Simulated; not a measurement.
# TmH2, PBE: a self-consistent calculation at fixed positions

Program: an electronic-structure code (development build), plane waves with its own PAW datasets. The cell matches entry 9009047 of the Crystallography Open Database, at 0.994 times its volume per atom.

## Input

Lengths are in Å, energies in eV and positions fractional. Keys for the starting density, mixing and convergence are left out.

```yaml
crystal:
  lattice:
    - [0.0, 2.540158, 2.540158]
    - [2.540158, 0.0, 2.540158]
    - [2.540158, 2.540158, 0.0]
  atoms:
    - { symbol: Tm, position: [0.0, 0.0, 0.0] }
    - { symbol: H, position: [0.25, 0.25, 0.25] }
    - { symbol: H, position: [0.75, 0.75, 0.75] }
kpoints:
  mp_grid: { grid: [6, 6, 6], shift: [0.0, 0.0, 0.0] }
magnetization:
  spin_polarized: false
scf:
  occupations: { method: fermi_dirac }
  lower_state_search: "off"
hamiltonian:
  pseudopotentials: { kind: paw }
  xc: pbe
basis:
  ecutwfc: 420
```

## Result

- Free energy: -12944.8791 eV per cell, -4314.9597 eV per atom (its zero depends on the PAW datasets)
- Energy extrapolated to zero smearing: -12944.6985 eV per cell
- Valence electrons: 25
- k-points at the start of the run: 16
- Spin: not polarised

Electrons near each atom are the smooth valence density's integral over a sphere (radii in Å: Tm 1.40, H 0.66). The spheres may overlap, only waves up to 11 Å⁻¹ are summed, and the values aren't ionic charges.

| Atom | Electrons |
|---|---|
| Tm 1 | 20.93 |
| H 2 | 0.71 |
| H 3 | 0.71 |

Long-wave Fourier components of the smooth valence density, as its integral over the cell times exp(-iG·r), in electrons:

| h k l | d, Å | Re | Im |
|---|---|---|---|
| 0 0 1 | 2.933 | 15.6 | 0.00 |
| 0 1 0 | 2.933 | 15.6 | 0.00 |
| 1 0 0 | 2.933 | 15.6 | 0.00 |
| 1 1 1 | 2.933 | 15.6 | 0.00 |
| 0 1 1 | 2.540 | 12.8 | 0.00 |
| 1 0 1 | 2.540 | 12.8 | 0.00 |
| 1 1 0 | 2.540 | 12.8 | 0.00 |
| 0 1 -1 | 1.796 | 11.2 | 0.00 |
| 1 0 -1 | 1.796 | 11.2 | 0.00 |
| 1 1 2 | 1.796 | 11.2 | 0.00 |
| 1 2 1 | 1.796 | 11.2 | 0.00 |
| 1 -1 0 | 1.796 | 11.2 | 0.00 |
| 2 1 1 | 1.796 | 11.2 | 0.00 |
| 0 1 2 | 1.532 | 8.40 | 0.00 |

This state isn't known to be the ground state.
